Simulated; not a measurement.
# Na2Cl8Mn3, r2SCAN +U: a self-consistent calculation at fixed positions

Program: an electronic-structure code (development build), plane waves with its own PAW datasets. The cell is strained, with displaced atoms. It was generated, and needn't be a real material.

## Input

Lengths are in Å, energies in eV and positions fractional. Keys for the starting density, mixing and convergence are left out.

```yaml
crystal:
  lattice:
    - [7.712915, -0.1699, 0.060916]
    - [-4.003596, 6.769896, 0.012326]
    - [-3.852152, 2.356533, 6.530374]
  atoms:
    - { symbol: Na, position: [0.165118, 0.887329, 0.452528] }
    - { symbol: Na, position: [0.785433, 0.125324, 0.507604] }
    - { symbol: Cl, position: [0.913522, 0.052372, 0.243127] }
    - { symbol: Cl, position: [0.902895, 0.624745, 0.222164] }
    - { symbol: Cl, position: [0.417231, 0.099885, 0.207179] }
    - { symbol: Cl, position: [0.129418, 0.929379, 0.827455] }
    - { symbol: Cl, position: [0.603769, 0.930443, 0.786557] }
    - { symbol: Cl, position: [0.056468, 0.398474, 0.792107] }
    - { symbol: Mn, position: [0.519018, 0.094513, 0.935965] }
    - { symbol: Mn, position: [0.941616, 0.501243, 0.995698] }
    - { symbol: Mn, position: [0.562098, 0.498891, 0.010699] }
    - { symbol: Cl, position: [0.400139, 0.616752, 0.16848] }
    - { symbol: Cl, position: [0.604014, 0.4413, 0.745456] }
kpoints:
  mp_grid: { grid: [3, 3, 3], shift: [0.5, 0.0, 0.0] }
magnetization:
  spin_polarized: false
scf:
  occupations: { method: fermi_dirac }
  lower_state_search: "off"
hamiltonian:
  pseudopotentials: { kind: paw }
  xc: r2scan
  hubbard:
    projectors: all-electron-ortho-atomic
    sites: [{ species: Mn, l: d, u_eff: 1.71 }]
basis:
  ecutwfc: 500
```

## Result

- Free energy: -23361.9739 eV per cell, -1797.0749 eV per atom (its zero depends on the PAW datasets)
- Energy extrapolated to zero smearing: -23361.8759 eV per cell
- Valence electrons: 119
- k-points at the start of the run: 14
- Spin: not polarised

Electrons near each atom are the smooth valence density's integral over a sphere (radii in Å: Na 1.40, Cl 1.28, Mn 1.40). The spheres may overlap, only waves up to 11 Å⁻¹ are summed, and the values aren't ionic charges.

| Atom | Electrons |
|---|---|
| Na 1 | 8.30 |
| Na 2 | 8.22 |
| Cl 3 | 6.19 |
| Cl 4 | 6.22 |
| Cl 5 | 6.23 |
| Cl 6 | 6.20 |
| Cl 7 | 6.21 |
| Cl 8 | 6.15 |
| Mn 9 | 13.96 |
| Mn 10 | 13.81 |
| Mn 11 | 13.87 |
| Cl 12 | 6.13 |
| Cl 13 | 6.27 |

Eigenvalues of the Hubbard occupation matrices (for one spin):

- Mn 9 3d: 0.13 0.15 0.52 0.98 0.99
- Mn 10 3d: 0.09 0.15 0.61 0.97 0.99
- Mn 11 3d: 0.11 0.13 0.57 0.99 0.99

Long-wave Fourier components of the smooth valence density, as its integral over the cell times exp(-iG·r), in electrons:

| h k l | d, Å | Re | Im |
|---|---|---|---|
| 0 0 1 | 6.545 | 35.2 | 2.70 |
| 1 -1 -1 | 6.416 | -4.43 | -5.84 |
| 0 1 0 | 6.298 | -1.46 | -5.82 |
| 1 0 0 | 6.253 | -6.89 | 13.2 |
| 1 -1 0 | 5.614 | -16.9 | -18.0 |
| 0 1 1 | 5.558 | -18.5 | -2.58 |
| 1 0 -1 | 5.398 | -14.0 | 12.1 |
| 1 0 1 | 3.968 | -18.9 | 0.79 |
| 1 -1 -2 | 3.967 | -20.6 | -0.20 |
| 1 -2 -1 | 3.932 | 5.62 | 1.38 |
| 0 1 -1 | 3.930 | -30.5 | -4.39 |
| 2 -1 -1 | 3.853 | 7.43 | 6.67 |
| 1 1 0 | 3.784 | 3.86 | -0.86 |
| 1 -1 1 | 3.413 | -6.08 | -18.7 |

This state isn't known to be the ground state.
